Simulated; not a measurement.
# SrTiO3, a composed functional: a self-consistent calculation at fixed positions

Program: an electronic-structure code (development build), plane waves with its own PAW datasets. The cell matches entry 1512124 of the Crystallography Open Database, at 1.038 times its volume per atom.

## Input

Lengths are in Å, energies in eV and positions fractional. Keys for the starting density, mixing and convergence are left out.

```yaml
crystal:
  lattice:
    - [3.947877, 0.0, 0.0]
    - [0.0, 3.947877, 0.0]
    - [0.0, 0.0, 3.947877]
  atoms:
    - { symbol: Sr, position: [0.5, 0.5, 0.5], spin: 0.0 }
    - { symbol: Ti, position: [0.0, 0.0, 0.0], spin: 1.0 }
    - { symbol: O, position: [0.5, 0.0, 0.0], spin: 0.0 }
    - { symbol: O, position: [0.0, 0.5, 0.0], spin: 0.0 }
    - { symbol: O, position: [0.0, 0.0, 0.5], spin: 0.0 }
kpoints:
  mp_grid: { grid: [3, 3, 3], shift: [0, 0, 0] }
magnetization:
  spin_polarized: true
scf:
  occupations: { method: fermi_dirac }
hamiltonian:
  pseudopotentials: { kind: paw }
  xc: { preset: r2scan0, exx: 0.153 }
basis:
  ecutwfc: 500
```

## Result

The hybrid ran on the mesh above. Its free energy and density were then corrected to a 5×5×5 mesh, by adding the change that an r2SCAN run showed between the two meshes.

- Free energy: -7772.9373 eV per cell, -1554.5875 eV per atom (its zero depends on the PAW datasets)
- Valence electrons: 40
- k-points at the start of the run: 4
- Spin: collinear, with every site's spin moment under 0.01 μB

Electrons near each atom are the smooth valence density's integral over a sphere (radii in Å: Sr 1.40, Ti 1.40, O 0.95). The spheres may overlap, only waves up to 11 Å⁻¹ are summed, and the values aren't ionic charges.

| Atom | Electrons |
|---|---|
| Sr 1 | 8.01 |
| Ti 2 | 11.78 |
| O 3 | 5.77 |
| O 4 | 5.77 |
| O 5 | 5.77 |

Long-wave Fourier components of the smooth valence density, as its integral over the cell times exp(-iG·r), in electrons:

| h k l | d, Å | Re | Im |
|---|---|---|---|
| 0 0 1 | 3.948 | 7.60 | 0.00 |
| 0 1 0 | 3.948 | 7.60 | 0.00 |
| 1 0 0 | 3.948 | 7.60 | 0.00 |
| 0 1 1 | 2.792 | 6.55 | 0.00 |
| 0 1 -1 | 2.792 | 6.55 | 0.00 |
| 1 0 1 | 2.792 | 6.55 | 0.00 |
| 1 0 -1 | 2.792 | 6.55 | 0.00 |
| 1 1 0 | 2.792 | 6.55 | 0.00 |
| 1 -1 0 | 2.792 | 6.55 | 0.00 |
| 1 1 1 | 2.279 | -8.38 | 0.00 |
| 1 1 -1 | 2.279 | -8.38 | 0.00 |
| 1 -1 1 | 2.279 | -8.38 | 0.00 |
| 1 -1 -1 | 2.279 | -8.38 | 0.00 |
| 0 0 2 | 1.974 | 15.9 | 0.00 |

This state isn't known to be the ground state. A hybrid can settle in a wrong state on a partly filled d or f shell, so these values are doubtful.
